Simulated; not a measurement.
# HgY, a composed functional: a self-consistent calculation at fixed positions

Program: an electronic-structure code (development build), plane waves with its own PAW datasets. The cell matches entry 1538589 of the Crystallography Open Database, at 0.981 times its volume per atom.

## Input

Lengths are in Å, energies in eV and positions fractional. Keys for the starting density, mixing and convergence are left out.

```yaml
crystal:
  lattice:
    - [3.6560891, 0.0, 0.0]
    - [0.0, 3.6560891, 0.0]
    - [0.0, 0.0, 3.6560891]
  atoms:
    - { symbol: Hg, position: [0.0, 0.0, 0.0] }
    - { symbol: "Y", position: [0.5, 0.5, 0.5] }
kpoints:
  mp_grid: { grid: [5, 5, 5], shift: [0.0, 0.0, 0.0] }
magnetization:
  spin_polarized: false
scf:
  occupations: { method: fermi_dirac }
  lower_state_search: "off"
hamiltonian:
  pseudopotentials: { kind: paw }
  xc: { exchange: { rpw86: 0.1, rpbe: 0.9 }, correlation: pbesol }
basis:
  ecutwfc: 420
```

## Result

- Free energy: -17717.5049 eV per cell, -8858.7524 eV per atom (its zero depends on the PAW datasets)
- Energy extrapolated to zero smearing: -17717.4631 eV per cell
- Valence electrons: 31
- k-points at the start of the run: 10
- Spin: not polarised

Electrons near each atom are the smooth valence density's integral over a sphere (radii in Å: Hg 1.40, Y 1.40). The spheres may overlap, only waves up to 11 Å⁻¹ are summed, and the values aren't ionic charges.

| Atom | Electrons |
|---|---|
| Hg 1 | 18.72 |
| Y 2 | 8.87 |

Long-wave Fourier components of the smooth valence density, as its integral over the cell times exp(-iG·r), in electrons:

| h k l | d, Å | Re | Im |
|---|---|---|---|
| 0 0 1 | 3.656 | 8.06 | 0.00 |
| 0 1 0 | 3.656 | 8.06 | 0.00 |
| 1 0 0 | 3.656 | 8.06 | 0.00 |
| 0 1 1 | 2.585 | 15.1 | 0.00 |
| 0 1 -1 | 2.585 | 15.1 | 0.00 |
| 1 0 1 | 2.585 | 15.1 | 0.00 |
| 1 0 -1 | 2.585 | 15.1 | 0.00 |
| 1 1 0 | 2.585 | 15.1 | 0.00 |
| 1 -1 0 | 2.585 | 15.1 | 0.00 |
| 1 1 1 | 2.111 | 5.10 | 0.00 |
| 1 1 -1 | 2.111 | 5.10 | 0.00 |
| 1 -1 1 | 2.111 | 5.10 | 0.00 |
| 1 -1 -1 | 2.111 | 5.10 | 0.00 |
| 0 0 2 | 1.828 | 8.95 | 0.00 |

This state isn't known to be the ground state.
